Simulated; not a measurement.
# Pt2Co2F12, PBE: a self-consistent calculation at fixed positions

Program: an electronic-structure code (development build), plane waves with its own PAW datasets. The cell matches entry 1536613 of the Crystallography Open Database, at 0.964 times its volume per atom.

## Input

Lengths are in Å, energies in eV and positions fractional. Keys for the starting density, mixing and convergence are left out.

```yaml
crystal:
  lattice:
    - [2.4692295, -1.42560471, 9.09334259]
    - [-2.4692295, 1.42561459, 4.54667129]
    - [2.4692295, 4.27683389, 0.0]
  atoms:
    - { symbol: Pt, position: [0.0, 0.0, 0.0] }
    - { symbol: Pt, position: [0.5, 0.0, 0.5] }
    - { symbol: Co, position: [0.0, 0.5, 0.5] }
    - { symbol: Co, position: [0.5, 0.5, 0.0] }
    - { symbol: F, position: [0.0555, 0.64, 0.1805] }
    - { symbol: F, position: [0.5555, 0.64, 0.6805] }
    - { symbol: F, position: [0.2575, 0.236, 0.6175] }
    - { symbol: F, position: [0.7575, 0.236, 0.1175] }
    - { symbol: F, position: [0.438, 0.875, 0.202] }
    - { symbol: F, position: [0.938, 0.875, 0.702] }
    - { symbol: F, position: [0.4445, 0.36, 0.3195] }
    - { symbol: F, position: [0.9445, 0.36, 0.8195] }
    - { symbol: F, position: [0.2425, 0.764, 0.8825] }
    - { symbol: F, position: [0.7425, 0.764, 0.3825] }
    - { symbol: F, position: [0.062, 0.125, 0.298] }
    - { symbol: F, position: [0.562, 0.125, 0.798] }
kpoints:
  mp_grid: { grid: [3, 5, 4], shift: [0.5, 0.5, 0.5] }
magnetization:
  spin_polarized: true
scf:
  occupations: { method: fermi_dirac, width: 0.108 }
hamiltonian:
  pseudopotentials: { kind: paw }
  xc: pbe
basis:
  ecutwfc: 420
```

## Result

- Free energy: -44987.7096 eV per cell, -2811.7319 eV per atom (its zero depends on the PAW datasets)
- Energy extrapolated to zero smearing: -44987.6621 eV per cell
- Valence electrons: 154
- k-points at the start of the run: 30
- Spin: collinear
- Total spin moment of the cell: about 6.0 μB

Electrons near each atom are the smooth valence density's integral over a sphere (radii in Å: Pt 1.40, Co 1.39, F 0.96). The spheres may overlap, only waves up to 11 Å⁻¹ are summed, and the values aren't ionic charges. The spin moments are the program's own, from other spheres that don't overlap.

| Atom | Electrons | Spin moment, μB |
|---|---|---|
| Pt 1 | 18.34 | 0.05 |
| Pt 2 | 18.34 | 0.05 |
| Co 3 | 16.86 | 2.48 |
| Co 4 | 16.86 | 2.48 |
| F 5 | 6.80 | 0.04 |
| F 6 | 6.80 | 0.04 |
| F 7 | 6.80 | 0.04 |
| F 8 | 6.80 | 0.04 |
| F 9 | 6.80 | 0.04 |
| F 10 | 6.80 | 0.04 |
| F 11 | 6.80 | 0.04 |
| F 12 | 6.80 | 0.04 |
| F 13 | 6.80 | 0.04 |
| F 14 | 6.80 | 0.04 |
| F 15 | 6.80 | 0.04 |
| F 16 | 6.80 | 0.04 |

Long-wave Fourier components of the smooth valence density, as its integral over the cell times exp(-iG·r), in electrons:

| h k l | d, Å | Re | Im |
|---|---|---|---|
| 2 1 0 | 4.547 | -0.68 | 0.00 |
| 1 0 -1 | 4.081 | 2.17 | 0.00 |
| 1 0 1 | 4.081 | 2.16 | 0.00 |
| 0 1 0 | 4.081 | 2.17 | 0.00 |
| 1 1 1 | 3.623 | 62.5 | 0.00 |
| 2 0 0 | 3.623 | 62.5 | 0.00 |
| 1 1 -1 | 3.623 | 62.5 | 0.00 |
| 3 1 1 | 2.666 | 32.5 | 0.00 |
| 2 2 0 | 2.666 | 32.5 | 0.00 |
| 3 1 -1 | 2.666 | 32.5 | 0.00 |
| 1 -1 -1 | 2.469 | 13.3 | 0.00 |
| 0 0 2 | 2.469 | 13.3 | 0.00 |
| 1 -1 1 | 2.469 | 13.3 | 0.00 |
| 3 2 1 | 2.300 | -8.20 | 0.00 |

This state isn't known to be the ground state.
